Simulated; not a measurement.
# Au2Ge8Rb6Ga, a composed functional: a self-consistent calculation at fixed positions

Program: an electronic-structure code (development build), plane waves with its own PAW datasets. The cell is a crystal's, with a point defect. It was generated, and needn't be a real material.

## Input

Lengths are in Å, energies in eV and positions fractional. Keys for the starting density, mixing and convergence are left out.

```yaml
crystal:
  lattice:
    - [7.0694, 0.052306, -0.012928]
    - [0.09424, 12.657284, 0.055015]
    - [-0.011452, 0.027049, 6.313867]
  atoms:
    - { symbol: Au, position: [0.247769, 0.746148, 0.307854] }
    - { symbol: Au, position: [0.750695, 0.251371, 0.661872] }
    - { symbol: Ge, position: [0.560368, 0.238491, 0.03538] }
    - { symbol: Ge, position: [0.924725, 0.240829, 0.072188] }
    - { symbol: Ge, position: [0.066903, 0.743844, 0.940888] }
    - { symbol: Ge, position: [0.440483, 0.749968, 0.949175] }
    - { symbol: Rb, position: [0.248137, 0.238519, 0.555431] }
    - { symbol: Rb, position: [0.736767, 0.73644, 0.441088] }
    - { symbol: Rb, position: [0.248899, 0.016406, 0.176605] }
    - { symbol: Rb, position: [0.242524, 0.480789, 0.196043] }
    - { symbol: Rb, position: [0.745507, 0.975883, 0.846006] }
    - { symbol: Rb, position: [0.725149, 0.4979, 0.861242] }
    - { symbol: Ge, position: [0.259296, 0.638243, 0.662346] }
    - { symbol: Ge, position: [0.226534, 0.863148, 0.653117] }
    - { symbol: Ge, position: [0.751506, 0.357742, 0.330036] }
    - { symbol: Ge, position: [0.718827, 0.123769, 0.351467] }
    - { symbol: Ga, position: [0.412931, 0.502295, 0.571172] }
kpoints:
  mp_grid: { grid: [3, 2, 3], shift: [0.5, 0.5, 0.0] }
magnetization:
  spin_polarized: false
scf:
  occupations: { method: fermi_dirac }
  lower_state_search: "off"
hamiltonian:
  pseudopotentials: { kind: paw }
  xc: { exchange: { rpbe: 0.25, rpw86: 0.75 }, correlation: pbe }
basis:
  ecutwfc: 420
```

## Result

- Free energy: -84572.2077 eV per cell, -4974.8357 eV per atom (its zero depends on the PAW datasets)
- Energy extrapolated to zero smearing: -84572.1330 eV per cell
- Valence electrons: 217
- k-points at the start of the run: 9
- Spin: not polarised

Electrons near each atom are the smooth valence density's integral over a sphere (radii in Å: Au 1.40, Ge 1.40, Rb 1.40, Ga 1.40). The spheres may overlap, only waves up to 11 Å⁻¹ are summed, and the values aren't ionic charges.

| Atom | Electrons |
|---|---|
| Au 1 | 17.93 |
| Au 2 | 17.90 |
| Ge 3 | 12.85 |
| Ge 4 | 12.88 |
| Ge 5 | 12.92 |
| Ge 6 | 12.85 |
| Rb 7 | 7.44 |
| Rb 8 | 7.42 |
| Rb 9 | 7.45 |
| Rb 10 | 7.50 |
| Rb 11 | 7.45 |
| Rb 12 | 7.49 |
| Ge 13 | 13.26 |
| Ge 14 | 12.80 |
| Ge 15 | 12.90 |
| Ge 16 | 12.81 |
| Ga 17 | 12.23 |

Long-wave Fourier components of the smooth valence density, as its integral over the cell times exp(-iG·r), in electrons:

| h k l | d, Å | Re | Im |
|---|---|---|---|
| 0 1 0 | 12.656 | -11.0 | -0.04 |
| 1 0 0 | 7.069 | -13.5 | -5.80 |
| 0 2 0 | 6.328 | -65.4 | -5.04 |
| 0 0 1 | 6.314 | -4.59 | 1.85 |
| 1 1 0 | 6.211 | 84.9 | 9.04 |
| 1 -1 0 | 6.133 | -64.7 | 5.00 |
| 0 1 1 | 5.669 | -5.92 | -2.62 |
| 0 1 -1 | 5.630 | 26.0 | 7.15 |
| 1 2 0 | 4.750 | -11.6 | -0.32 |
| 1 0 -1 | 4.718 | 3.72 | 10.4 |
| 1 0 1 | 4.700 | 10.9 | 1.71 |
| 1 -2 0 | 4.680 | -7.72 | -9.57 |
| 0 2 1 | 4.489 | -16.0 | 3.71 |
| 0 2 -1 | 4.450 | -12.1 | -2.98 |

This state isn't known to be the ground state.
